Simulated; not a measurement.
# BrNC7H4, PBE: a self-consistent calculation at fixed positions

Program: an electronic-structure code (development build), plane waves with its own PAW datasets. The cell is strained, with displaced atoms. It was generated, and needn't be a real material.

## Input

Lengths are in Å, energies in eV and positions fractional. Keys for the starting density, mixing and convergence are left out.

```yaml
crystal:
  lattice:
    - [4.771509, 4.257774, -0.058632]
    - [4.884421, -4.382887, 0.027784]
    - [0.10145, 0.039894, -4.147477]
  atoms:
    - { symbol: Br, position: [0.103958, 0.107003, 0.58086] }
    - { symbol: "N", position: [0.436612, 0.421715, 0.787676] }
    - { symbol: C, position: [0.655776, 0.662108, 0.065921] }
    - { symbol: C, position: [0.591988, 0.876704, 0.13202] }
    - { symbol: C, position: [0.878611, 0.587635, 0.135547] }
    - { symbol: H, position: [0.446284, 0.931868, 0.076224] }
    - { symbol: H, position: [0.941984, 0.455432, 0.072075] }
    - { symbol: C, position: [0.730255, 0.997495, 0.302314] }
    - { symbol: C, position: [0.996541, 0.723292, 0.293979] }
    - { symbol: H, position: [0.656567, 0.160614, 0.348114] }
    - { symbol: H, position: [0.171545, 0.65318, 0.361533] }
    - { symbol: C, position: [0.931714, 0.92612, 0.374655] }
    - { symbol: C, position: [0.520092, 0.527012, 0.906574] }
kpoints:
  mp_grid: { grid: [3, 3, 4], shift: [0.5, 0.0, 0.0] }
magnetization:
  spin_polarized: false
scf:
  occupations: { method: fermi_dirac, width: 0.1004 }
  lower_state_search: "off"
hamiltonian:
  pseudopotentials: { kind: paw }
  xc: pbe
basis:
  ecutwfc: 420
```

## Result

- Free energy: -4983.8057 eV per cell, -383.3697 eV per atom (its zero depends on the PAW datasets)
- Energy extrapolated to zero smearing: -4983.8057 eV per cell
- Valence electrons: 44
- k-points at the start of the run: 19
- Spin: not polarised

Electrons near each atom are the smooth valence density's integral over a sphere (radii in Å: Br 1.40, N 1.02, C 1.06, H 0.66). The spheres may overlap, only waves up to 11 Å⁻¹ are summed, and the values aren't ionic charges.

| Atom | Electrons |
|---|---|
| Br 1 | 6.16 |
| N 2 | 5.55 |
| C 3 | 4.49 |
| C 4 | 4.58 |
| C 5 | 4.64 |
| H 6 | 1.00 |
| H 7 | 1.07 |
| C 8 | 4.60 |
| C 9 | 4.56 |
| H 10 | 0.81 |
| H 11 | 0.75 |
| C 12 | 4.56 |
| C 13 | 5.30 |

Long-wave Fourier components of the smooth valence density, as its integral over the cell times exp(-iG·r), in electrons:

| h k l | d, Å | Re | Im |
|---|---|---|---|
| 0 1 0 | 6.522 | 0.69 | 7.33 |
| 1 0 0 | 6.353 | 0.68 | 7.43 |
| 1 1 0 | 4.825 | -0.40 | 2.77 |
| 1 -1 0 | 4.319 | 12.3 | -0.06 |
| 0 0 1 | 4.146 | 2.80 | -7.54 |
| 1 0 1 | 3.526 | -0.27 | -2.02 |
| 0 1 1 | 3.505 | 0.16 | -1.52 |
| 0 1 -1 | 3.493 | -18.4 | 10.8 |
| 1 0 -1 | 3.421 | -17.8 | 10.8 |
| 0 2 0 | 3.261 | 7.24 | -2.03 |
| 1 1 1 | 3.189 | -0.42 | 3.46 |
| 2 0 0 | 3.176 | 7.86 | -2.01 |
| 1 1 -1 | 3.102 | -8.11 | -11.5 |
| 1 2 0 | 3.041 | -2.57 | -3.87 |

This state isn't known to be the ground state.
